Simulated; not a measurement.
# I6HfBi2, a composed functional: a self-consistent calculation at fixed positions

Program: an electronic-structure code (development build), plane waves with its own PAW datasets. The cell is a known structure type with other elements put in, at an estimated volume. It was generated, and needn't be a real material.

## Input

Lengths are in Å, energies in eV and positions fractional. Keys for the starting density, mixing and convergence are left out.

```yaml
crystal:
  lattice:
    - [0.0, 5.700878, 5.700878]
    - [5.700878, 0.0, 5.700878]
    - [5.700878, 5.700878, 0.0]
  atoms:
    - { symbol: I, position: [0.7563, 0.2437, 0.2437] }
    - { symbol: I, position: [0.2437, 0.7563, 0.2437] }
    - { symbol: I, position: [0.2437, 0.7563, 0.7563] }
    - { symbol: I, position: [0.7563, 0.2437, 0.7563] }
    - { symbol: I, position: [0.2437, 0.2437, 0.7563] }
    - { symbol: I, position: [0.7563, 0.7563, 0.2437] }
    - { symbol: Hf, position: [0.0, 0.0, 0.0] }
    - { symbol: Bi, position: [0.25, 0.25, 0.25] }
    - { symbol: Bi, position: [0.75, 0.75, 0.75] }
kpoints:
  mp_grid: { grid: [2, 2, 2], shift: [0, 0, 0] }
magnetization:
  spin_polarized: false
scf:
  occupations: { method: gaussian, width: 0.2843 }
hamiltonian:
  pseudopotentials: { kind: paw }
  xc: { exchange: pbe, correlation: pbe, exx: { coeff: 0.268 } }
basis:
  ecutwfc: 420
```

## Result

The hybrid ran on the mesh above. Its free energy and density were then corrected to a 3×3×3 mesh, by adding the change that a PBE run showed between the two meshes.

- Free energy: -85616.0886 eV per cell, -9512.8987 eV per atom (its zero depends on the PAW datasets)
- Valence electrons: 158
- k-points at the start of the run: 3
- Spin: not polarised

Electrons near each atom are the smooth valence density's integral over a sphere (radii in Å: I 1.40, Hf 1.40, Bi 1.40). The spheres may overlap, only waves up to 11 Å⁻¹ are summed, and the values aren't ionic charges.

| Atom | Electrons |
|---|---|
| I 1 | 15.09 |
| I 2 | 15.09 |
| I 3 | 15.09 |
| I 4 | 15.09 |
| I 5 | 15.09 |
| I 6 | 15.09 |
| Hf 7 | 23.85 |
| Bi 8 | 12.47 |
| Bi 9 | 12.47 |

Long-wave Fourier components of the smooth valence density, as its integral over the cell times exp(-iG·r), in electrons:

| h k l | d, Å | Re | Im |
|---|---|---|---|
| 0 0 1 | 6.583 | 26.9 | 0.00 |
| 0 1 0 | 6.583 | 26.9 | 0.00 |
| 1 0 0 | 6.583 | 26.9 | 0.00 |
| 1 1 1 | 6.583 | 26.9 | 0.00 |
| 0 1 1 | 5.701 | 27.4 | 0.00 |
| 1 0 1 | 5.701 | 27.4 | 0.00 |
| 1 1 0 | 5.701 | 27.4 | 0.00 |
| 0 1 -1 | 4.031 | 15.3 | 0.00 |
| 1 0 -1 | 4.031 | 15.3 | 0.00 |
| 1 1 2 | 4.031 | 15.3 | 0.00 |
| 1 2 1 | 4.031 | 15.3 | 0.00 |
| 1 -1 0 | 4.031 | 15.3 | 0.00 |
| 2 1 1 | 4.031 | 15.3 | 0.00 |
| 0 1 2 | 3.438 | 17.8 | 0.00 |

This state isn't known to be the ground state.
